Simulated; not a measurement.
# EuRbO2, PBE: a self-consistent calculation at fixed positions

Program: an electronic-structure code (development build), plane waves with its own PAW datasets. The cell is disordered. It was generated, and needn't be a real material.

## Input

Lengths are in Å, energies in eV and positions fractional. Keys for the starting density, mixing and convergence are left out.

```yaml
crystal:
  lattice:
    - [3.955826, 0.490007, 0.669493]
    - [0.068049, 4.945079, 0.566618]
    - [0.72487, 0.512864, 4.300309]
  atoms:
    - { symbol: Eu, position: [0.559323, 0.238959, 0.903726] }
    - { symbol: Rb, position: [0.899052, 0.661871, 0.216584] }
    - { symbol: O, position: [0.258433, 0.928624, 0.414619] }
    - { symbol: O, position: [0.288954, 0.291753, 0.476148] }
kpoints:
  mp_grid: { grid: [5, 4, 5], shift: [0.0, 0.5, 0.5] }
magnetization:
  spin_polarized: false
scf:
  occupations: { method: fermi_dirac }
  lower_state_search: "off"
hamiltonian:
  pseudopotentials: { kind: paw }
  xc: pbe
basis:
  ecutwfc: 420
```

## Result

- Free energy: -13160.8337 eV per cell, -3290.2084 eV per atom (its zero depends on the PAW datasets)
- Energy extrapolated to zero smearing: -13160.3963 eV per cell
- Valence electrons: 38
- k-points at the start of the run: 50
- Spin: not polarised

Electrons near each atom are the smooth valence density's integral over a sphere (radii in Å: Eu 1.40, Rb 1.40, O 0.95). The spheres may overlap, only waves up to 11 Å⁻¹ are summed, and the values aren't ionic charges.

| Atom | Electrons |
|---|---|
| Eu 1 | 14.79 |
| Rb 2 | 7.59 |
| O 3 | 5.46 |
| O 4 | 5.52 |

Long-wave Fourier components of the smooth valence density, as its integral over the cell times exp(-iG·r), in electrons:

| h k l | d, Å | Re | Im |
|---|---|---|---|
| 0 1 0 | 4.829 | 1.07 | -10.5 |
| 0 0 1 | 4.056 | 1.25 | -2.26 |
| 1 0 0 | 3.791 | -7.94 | -2.75 |
| 0 1 1 | 3.448 | 8.24 | -4.33 |
| 1 0 1 | 3.345 | -8.49 | 3.52 |
| 1 1 0 | 3.108 | -3.21 | 9.24 |
| 1 1 1 | 3.104 | -1.72 | 14.9 |
| 1 -1 0 | 2.870 | -1.49 | -16.1 |
| 0 1 -1 | 2.849 | -11.0 | -4.93 |
| 1 -1 1 | 2.494 | -5.56 | -5.83 |
| 1 0 -1 | 2.416 | -2.06 | 15.6 |
| 0 2 0 | 2.414 | -9.99 | 1.30 |
| 0 2 1 | 2.275 | -5.04 | -9.19 |
| 1 -1 -1 | 2.216 | -4.15 | -1.75 |

This state isn't known to be the ground state.
